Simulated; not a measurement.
# Ti2Pt4Si6, r2SCAN: a self-consistent calculation at fixed positions

Program: an electronic-structure code (development build), plane waves with its own PAW datasets. The cell is a known structure type with other elements put in, at an estimated volume. It was generated, and needn't be a real material.

## Input

Lengths are in Å, energies in eV and positions fractional. Keys for the starting density, mixing and convergence are left out.

```yaml
crystal:
  lattice:
    - [3.460143, 0.0, 0.0]
    - [0.0, 9.087465, 0.0]
    - [0.0, 0.0, 5.444394]
  atoms:
    - { symbol: Ti, position: [0.0, 0.60503, 0.0003] }
    - { symbol: Ti, position: [0.0, 0.39497, 0.5003] }
    - { symbol: Pt, position: [0.5, 0.03196, 0.0] }
    - { symbol: Pt, position: [0.5, 0.96804, 0.5] }
    - { symbol: Pt, position: [0.0, 0.28522, 0.003] }
    - { symbol: Pt, position: [0.0, 0.71478, 0.503] }
    - { symbol: Si, position: [0.5, 0.2218, 0.6822] }
    - { symbol: Si, position: [0.5, 0.7782, 0.1822] }
    - { symbol: Si, position: [0.5, 0.4328, 0.1676] }
    - { symbol: Si, position: [0.5, 0.5672, 0.6676] }
    - { symbol: Si, position: [0.0, 0.131, 0.3482] }
    - { symbol: Si, position: [0.0, 0.869, 0.8482] }
kpoints:
  mp_grid: { grid: [5, 2, 4], shift: [0.5, 0.5, 0.0] }
magnetization:
  spin_polarized: false
scf:
  occupations: { method: fermi_dirac, width: 0.0129 }
  lower_state_search: "off"
hamiltonian:
  pseudopotentials: { kind: paw }
  xc: r2scan
basis:
  ecutwfc: 500
```

## Result

- Free energy: -58997.6984 eV per cell, -4916.4749 eV per atom (its zero depends on the PAW datasets)
- Energy extrapolated to zero smearing: -58997.6967 eV per cell
- Valence electrons: 120
- k-points at the start of the run: 9
- Spin: not polarised

Electrons near each atom are the smooth valence density's integral over a sphere (radii in Å: Ti 1.40, Pt 1.40, Si 1.40). The spheres may overlap, only waves up to 11 Å⁻¹ are summed, and the values aren't ionic charges.

| Atom | Electrons |
|---|---|
| Ti 1 | 11.36 |
| Ti 2 | 11.36 |
| Pt 3 | 17.35 |
| Pt 4 | 17.35 |
| Pt 5 | 17.47 |
| Pt 6 | 17.47 |
| Si 7 | 3.81 |
| Si 8 | 3.81 |
| Si 9 | 3.89 |
| Si 10 | 3.89 |
| Si 11 | 3.86 |
| Si 12 | 3.86 |

Long-wave Fourier components of the smooth valence density, as its integral over the cell times exp(-iG·r), in electrons:

| h k l | d, Å | Re | Im |
|---|---|---|---|
| 0 1 0 | 9.088 | 7.54 | 0.00 |
| 0 1 1 | 4.670 | -0.75 | -19.1 |
| 0 1 -1 | 4.670 | 0.75 | -19.1 |
| 0 2 0 | 4.544 | 3.56 | 0.00 |
| 0 2 1 | 3.489 | 0.67 | -11.6 |
| 0 2 -1 | 3.489 | -0.67 | -11.6 |
| 1 0 0 | 3.460 | 13.3 | 0.00 |
| 1 1 0 | 3.234 | -36.3 | 0.00 |
| 1 -1 0 | 3.234 | -36.3 | 0.00 |
| 0 3 0 | 3.029 | 34.1 | 0.00 |
| 1 1 1 | 2.780 | -2.23 | -6.89 |
| 1 1 -1 | 2.780 | 2.23 | -6.89 |
| 1 -1 1 | 2.780 | 2.23 | 6.89 |
| 1 -1 -1 | 2.780 | -2.23 | 6.89 |

This state isn't known to be the ground state.
